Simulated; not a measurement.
# MgTl, a composed functional: a self-consistent calculation at fixed positions

Program: an electronic-structure code (development build), plane waves with its own PAW datasets. The cell is a slab in vacuum. It was generated, and needn't be a real material.

## Input

Lengths are in Å, energies in eV and positions fractional. Keys for the starting density, mixing and convergence are left out.

```yaml
crystal:
  lattice:
    - [3.767775, 0.0, 0.0]
    - [0.016572, 3.831501, 0.0]
    - [0.0, 0.0, 13.23182]
  atoms:
    - { symbol: Mg, position: [0.046814, 0.950511, 0.06969] }
    - { symbol: Tl, position: [0.474923, 0.511794, 0.209206] }
kpoints:
  mp_grid: { grid: [5, 5, 1], shift: [0.5, 0.5, 0.0] }
magnetization:
  spin_polarized: false
scf:
  occupations: { method: fermi_dirac }
  lower_state_search: "off"
hamiltonian:
  pseudopotentials: { kind: paw }
  xc: { exchange: pbe, correlation: pbe }
basis:
  ecutwfc: 420
```

## Result

- Free energy: -13366.9916 eV per cell, -6683.4958 eV per atom (its zero depends on the PAW datasets)
- Energy extrapolated to zero smearing: -13366.9716 eV per cell
- Valence electrons: 23
- k-points at the start of the run: 13
- Spin: not polarised

Electrons near each atom are the smooth valence density's integral over a sphere (radii in Å: Mg 1.40, Tl 1.40). The spheres may overlap, only waves up to 11 Å⁻¹ are summed, and the values aren't ionic charges.

| Atom | Electrons |
|---|---|
| Mg 1 | 8.71 |
| Tl 2 | 11.22 |

Long-wave Fourier components of the smooth valence density, as its integral over the cell times exp(-iG·r), in electrons:

| h k l | d, Å | Re | Im |
|---|---|---|---|
| 0 0 1 | 13.232 | 12.0 | -16.3 |
| 0 0 2 | 6.616 | -4.01 | -12.5 |
| 0 0 3 | 4.411 | -4.55 | -1.18 |
| 0 1 0 | 3.832 | -1.24 | 3.01 |
| 1 0 0 | 3.768 | -1.06 | -3.56 |
| 0 1 1 | 3.680 | 6.00 | 7.19 |
| 0 1 -1 | 3.680 | 2.80 | -2.64 |
| 1 0 1 | 3.624 | 2.25 | 2.42 |
| 1 0 -1 | 3.624 | 6.63 | -7.06 |
| 0 1 2 | 3.316 | 13.0 | -0.72 |
| 0 1 -2 | 3.316 | 8.98 | 2.60 |
| 0 0 4 | 3.308 | 2.58 | -0.78 |
| 1 0 2 | 3.274 | 8.64 | -2.06 |
| 1 0 -2 | 3.274 | 13.1 | 1.42 |

This state isn't known to be the ground state.
